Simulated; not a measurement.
# Tl2Y3ZnMg3, r2SCAN: a self-consistent calculation at fixed positions

Program: an electronic-structure code (development build), plane waves with its own PAW datasets. The cell is a crystal's, with a point defect. It was generated, and needn't be a real material.

## Input

Lengths are in Å, energies in eV and positions fractional. Keys for the starting density, mixing and convergence are left out.

```yaml
crystal:
  lattice:
    - [3.598459, 6.124195, 0.081984]
    - [-3.577228, 6.111937, 0.034146]
    - [0.029311, 0.041082, 4.372736]
  atoms:
    - { symbol: Tl, position: [0.333217, 0.344486, 0.486346] }
    - { symbol: Tl, position: [0.680863, 0.655465, 0.490262] }
    - { symbol: "Y", position: [0.571961, 0.432243, 0.002705] }
    - { symbol: "Y", position: [0.430206, 0.995895, 0.996062] }
    - { symbol: "Y", position: [0.968193, 0.582413, 0.990855] }
    - { symbol: Zn, position: [0.994253, 0.002375, 0.990306] }
    - { symbol: Mg, position: [0.245063, 0.762081, 0.497555] }
    - { symbol: Mg, position: [0.755645, 0.008495, 0.498978] }
    - { symbol: Mg, position: [0.991619, 0.246128, 0.507206] }
kpoints:
  mp_grid: { grid: [3, 3, 4], shift: [0.0, 0.5, 0.0] }
magnetization:
  spin_polarized: false
scf:
  occupations: { method: fermi_dirac, width: 0.0349 }
  lower_state_search: "off"
hamiltonian:
  pseudopotentials: { kind: paw }
  xc: r2scan
basis:
  ecutwfc: 500
```

## Result

- Free energy: -43603.6498 eV per cell, -4844.8500 eV per atom (its zero depends on the PAW datasets)
- Energy extrapolated to zero smearing: -43603.6408 eV per cell
- Valence electrons: 101
- k-points at the start of the run: 19
- Spin: not polarised

Electrons near each atom are the smooth valence density's integral over a sphere (radii in Å: Tl 1.40, Y 1.40, Zn 1.40, Mg 1.40). The spheres may overlap, only waves up to 11 Å⁻¹ are summed, and the values aren't ionic charges.

| Atom | Electrons |
|---|---|
| Tl 1 | 11.68 |
| Tl 2 | 11.81 |
| Y 3 | 8.94 |
| Y 4 | 8.88 |
| Y 5 | 8.95 |
| Zn 6 | 11.38 |
| Mg 7 | 9.11 |
| Mg 8 | 9.13 |
| Mg 9 | 9.15 |

Long-wave Fourier components of the smooth valence density, as its integral over the cell times exp(-iG·r), in electrons:

| h k l | d, Å | Re | Im |
|---|---|---|---|
| 1 0 0 | 6.198 | 2.95 | 3.20 |
| 0 1 0 | 6.181 | 1.45 | 0.29 |
| 1 1 0 | 6.117 | 3.32 | -1.15 |
| 0 0 1 | 4.372 | -11.4 | -0.11 |
| 1 0 1 | 3.608 | 3.30 | 2.73 |
| 1 1 1 | 3.589 | 3.48 | -0.37 |
| 1 -1 0 | 3.588 | 11.3 | 2.82 |
| 0 1 -1 | 3.572 | 5.07 | -0.18 |
| 0 1 1 | 3.566 | 5.21 | 2.09 |
| 2 1 0 | 3.550 | 11.1 | -6.74 |
| 1 2 0 | 3.541 | 13.0 | 3.79 |
| 1 0 -1 | 3.538 | 3.70 | -0.87 |
| 1 1 -1 | 3.526 | 2.36 | -1.25 |
| 2 0 0 | 3.099 | 4.84 | 4.18 |

This state isn't known to be the ground state.
